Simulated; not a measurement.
# Sn2Br2S2, PBE: a self-consistent calculation at fixed positions

Program: an electronic-structure code (development build), plane waves with its own PAW datasets. The cell is a known structure type with other elements put in, then strained and with its atoms displaced. It was generated, and needn't be a real material.

## Input

Lengths are in Å, energies in eV and positions fractional. Keys for the starting density, mixing and convergence are left out.

```yaml
crystal:
  lattice:
    - [6.242477, -0.091439, -4.5e-05]
    - [-0.062672, 4.224034, -0.072741]
    - [-0.202869, -0.145539, 8.809522]
  atoms:
    - { symbol: Sn, position: [0.052782, 0.237229, 0.180334] }
    - { symbol: Sn, position: [0.952719, 0.731204, 0.786591] }
    - { symbol: Br, position: [0.700327, 0.220767, 0.02779] }
    - { symbol: Br, position: [0.263584, 0.774164, 0.965749] }
    - { symbol: S, position: [0.361964, 0.218919, 0.367739] }
    - { symbol: S, position: [0.629719, 0.720005, 0.631032] }
kpoints:
  mp_grid: { grid: [3, 4, 2], shift: [0.5, 0.5, 0.0] }
magnetization:
  spin_polarized: false
scf:
  occupations: { method: fermi_dirac }
  lower_state_search: "off"
hamiltonian:
  pseudopotentials: { kind: paw }
  xc: pbe
basis:
  ecutwfc: 420
```

## Result

- Free energy: -19416.7089 eV per cell, -3236.1181 eV per atom (its zero depends on the PAW datasets)
- Energy extrapolated to zero smearing: -19416.6006 eV per cell
- Valence electrons: 54
- k-points at the start of the run: 12
- Spin: not polarised

Electrons near each atom are the smooth valence density's integral over a sphere (radii in Å: Sn 1.40, Br 1.40, S 1.32). The spheres may overlap, only waves up to 11 Å⁻¹ are summed, and the values aren't ionic charges.

| Atom | Electrons |
|---|---|
| Sn 1 | 12.07 |
| Sn 2 | 12.13 |
| Br 3 | 6.05 |
| Br 4 | 6.08 |
| S 5 | 5.00 |
| S 6 | 5.04 |

Long-wave Fourier components of the smooth valence density, as its integral over the cell times exp(-iG·r), in electrons:

| h k l | d, Å | Re | Im |
|---|---|---|---|
| 0 0 1 | 8.806 | 13.1 | 1.08 |
| 1 0 0 | 6.239 | 13.5 | -0.77 |
| 1 0 -1 | 5.149 | 18.7 | -1.75 |
| 1 0 1 | 5.034 | -0.69 | 0.08 |
| 0 0 2 | 4.403 | -8.12 | -3.02 |
| 0 1 0 | 4.221 | 1.12 | -0.06 |
| 0 1 -1 | 3.858 | 26.2 | 0.87 |
| 0 1 1 | 3.757 | -23.1 | -4.69 |
| 1 0 -2 | 3.638 | -18.8 | 1.96 |
| 1 0 2 | 3.558 | -9.62 | -2.81 |
| 1 -1 0 | 3.546 | 2.82 | -2.14 |
| 1 1 0 | 3.448 | -3.98 | -0.68 |
| 1 -1 1 | 3.307 | 4.97 | -0.03 |
| 1 -1 -1 | 3.272 | -20.2 | 2.61 |

This state isn't known to be the ground state.
